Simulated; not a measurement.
# Mn4Zn2Si2S8, a composed functional: a self-consistent calculation at fixed positions

Program: an electronic-structure code (development build), plane waves with its own PAW datasets. The cell is a known structure type with other elements put in, at an estimated volume. It was generated, and needn't be a real material.

## Input

Lengths are in Å, energies in eV and positions fractional. Keys for the starting density, mixing and convergence are left out.

```yaml
crystal:
  lattice:
    - [7.450463, 0.0, 0.0]
    - [0.0, 6.411341, 0.0]
    - [0.0, 0.0, 6.150183]
  atoms:
    - { symbol: Mn, position: [0.24741, 0.17426, 0.33723] }
    - { symbol: Mn, position: [0.25259, 0.82574, 0.83723] }
    - { symbol: Mn, position: [0.75259, 0.17426, 0.33723] }
    - { symbol: Mn, position: [0.74741, 0.82574, 0.83723] }
    - { symbol: Zn, position: [0.0, 0.34747, 0.84124] }
    - { symbol: Zn, position: [0.5, 0.65253, 0.34124] }
    - { symbol: Si, position: [0.0, 0.6743, 0.3451] }
    - { symbol: Si, position: [0.5, 0.3257, 0.8451] }
    - { symbol: S, position: [0.0, 0.3611, 0.4632] }
    - { symbol: S, position: [0.5, 0.6389, 0.9632] }
    - { symbol: S, position: [0.0, 0.6784, 0.9961] }
    - { symbol: S, position: [0.5, 0.3216, 0.4961] }
    - { symbol: S, position: [0.26269, 0.1724, 0.9589] }
    - { symbol: S, position: [0.23731, 0.8276, 0.4589] }
    - { symbol: S, position: [0.73731, 0.1724, 0.9589] }
    - { symbol: S, position: [0.76269, 0.8276, 0.4589] }
kpoints:
  mp_grid: { grid: [3, 3, 3], shift: [0.0, 0.0, 0.0] }
magnetization:
  spin_polarized: false
scf:
  occupations: { method: tetrahedron }
  lower_state_search: "off"
hamiltonian:
  pseudopotentials: { kind: paw }
  xc: { exchange: { slater: 0.71, pbe: 0.29 }, correlation: pbe }
basis:
  ecutwfc: 420
```

## Result

- Free energy: -29994.1704 eV per cell, -1874.6357 eV per atom (its zero depends on the PAW datasets)
- Valence electrons: 140
- k-points at the start of the run: 8
- Spin: not polarised

Electrons near each atom are the smooth valence density's integral over a sphere (radii in Å: Mn 1.40, Zn 1.40, Si 1.40, S 1.32). The spheres may overlap, only waves up to 11 Å⁻¹ are summed, and the values aren't ionic charges.

| Atom | Electrons |
|---|---|
| Mn 1 | 14.56 |
| Mn 2 | 14.56 |
| Mn 3 | 14.56 |
| Mn 4 | 14.56 |
| Zn 5 | 11.43 |
| Zn 6 | 11.43 |
| Si 7 | 4.07 |
| Si 8 | 4.07 |
| S 9 | 5.54 |
| S 10 | 5.54 |
| S 11 | 5.54 |
| S 12 | 5.54 |
| S 13 | 5.51 |
| S 14 | 5.51 |
| S 15 | 5.51 |
| S 16 | 5.51 |

Long-wave Fourier components of the smooth valence density, as its integral over the cell times exp(-iG·r), in electrons:

| h k l | d, Å | Re | Im |
|---|---|---|---|
| 0 1 0 | 6.411 | 8.46 | 0.00 |
| 1 1 0 | 4.860 | 0.00 | -10.9 |
| 1 -1 0 | 4.860 | 0.00 | 10.9 |
| 1 0 1 | 4.743 | 6.90 | 10.4 |
| 1 0 -1 | 4.743 | 6.90 | -10.4 |
| 0 1 1 | 4.438 | -19.1 | 11.7 |
| 0 1 -1 | 4.438 | 19.1 | 11.7 |
| 1 1 1 | 3.813 | -4.36 | -7.26 |
| 1 1 -1 | 3.813 | -4.36 | 7.26 |
| 1 -1 1 | 3.813 | -4.36 | -7.26 |
| 1 -1 -1 | 3.813 | -4.36 | 7.26 |
| 2 0 0 | 3.725 | -24.6 | 0.00 |
| 2 1 0 | 3.221 | -42.3 | 0.00 |
| 2 -1 0 | 3.221 | -42.3 | 0.00 |

This state isn't known to be the ground state.
